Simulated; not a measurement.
# As2Li2Be2NdBi2O4Cl, PBE: a self-consistent calculation at fixed positions

Program: an electronic-structure code (development build), plane waves with its own PAW datasets. The cell is a stack of two films. It was generated, and needn't be a real material.

## Input

Lengths are in Å, energies in eV and positions fractional. Keys for the starting density, mixing and convergence are left out.

```yaml
crystal:
  lattice:
    - [3.8457, 0.073902, 0.044561]
    - [-0.073902, -3.91608, 0.045701]
    - [0.182337, -0.187, 15.574724]
  atoms:
    - { symbol: As, position: [0.673589, 0.738266, 0.258583] }
    - { symbol: As, position: [0.164713, 0.254424, 0.04196] }
    - { symbol: Li, position: [0.686433, 0.711769, 0.088275] }
    - { symbol: Li, position: [0.164332, 0.220851, 0.207869] }
    - { symbol: Be, position: [0.178399, 0.723202, 0.336404] }
    - { symbol: Be, position: [0.686259, 0.247383, 0.341559] }
    - { symbol: Nd, position: [0.493897, 0.240673, 0.532554] }
    - { symbol: Bi, position: [0.047895, 0.780168, 0.958556] }
    - { symbol: Bi, position: [0.010613, 0.748307, 0.699725] }
    - { symbol: O, position: [0.506809, 0.74602, 0.439444] }
    - { symbol: O, position: [0.029442, 0.239696, 0.43356] }
    - { symbol: O, position: [0.542307, 0.737093, 0.633795] }
    - { symbol: O, position: [0.015638, 0.259416, 0.628208] }
    - { symbol: Cl, position: [0.492282, 0.223699, 0.834442] }
kpoints:
  mp_grid: { grid: [5, 5, 2], shift: [0.0, 0.5, 0.0] }
magnetization:
  spin_polarized: false
scf:
  occupations: { method: fermi_dirac }
  lower_state_search: "off"
hamiltonian:
  pseudopotentials: { kind: paw }
  xc: pbe
basis:
  ecutwfc: 420
```

## Result

- Free energy: -45782.2271 eV per cell, -3270.1591 eV per atom (its zero depends on the PAW datasets)
- Energy extrapolated to zero smearing: -45781.9462 eV per cell
- Valence electrons: 115
- k-points at the start of the run: 26
- Spin: not polarised

Electrons near each atom are the smooth valence density's integral over a sphere (radii in Å: As 1.40, Li 1.40, Be 1.31, Nd 1.40, Bi 1.40, O 0.95, Cl 1.28). The spheres may overlap, only waves up to 11 Å⁻¹ are summed, and the values aren't ionic charges.

| Atom | Electrons |
|---|---|
| As 1 | 14.30 |
| As 2 | 14.47 |
| Li 3 | 2.90 |
| Li 4 | 2.67 |
| Be 5 | 1.69 |
| Be 6 | 1.69 |
| Nd 7 | 11.47 |
| Bi 8 | 13.09 |
| Bi 9 | 12.76 |
| O 10 | 5.52 |
| O 11 | 5.52 |
| O 12 | 5.70 |
| O 13 | 5.68 |
| Cl 14 | 6.18 |

Long-wave Fourier components of the smooth valence density, as its integral over the cell times exp(-iG·r), in electrons:

| h k l | d, Å | Re | Im |
|---|---|---|---|
| 0 0 1 | 15.568 | -4.61 | 4.20 |
| 0 0 2 | 7.784 | 11.9 | -10.1 |
| 0 0 3 | 5.189 | 19.7 | 6.65 |
| 0 1 0 | 3.913 | 1.06 | 6.35 |
| 0 0 4 | 3.892 | 16.9 | 5.60 |
| 1 0 0 | 3.843 | 6.83 | -3.40 |
| 0 1 1 | 3.817 | 2.87 | 3.07 |
| 0 1 -1 | 3.773 | 0.08 | 0.09 |
| 1 0 1 | 3.752 | 24.8 | -2.44 |
| 1 0 -1 | 3.710 | 9.49 | -19.7 |
| 0 1 2 | 3.531 | -2.62 | -20.4 |
| 1 0 2 | 3.479 | 1.29 | -22.9 |
| 0 1 -2 | 3.462 | 6.34 | -24.9 |
| 1 0 -2 | 3.413 | 6.65 | -13.3 |

This state isn't known to be the ground state.
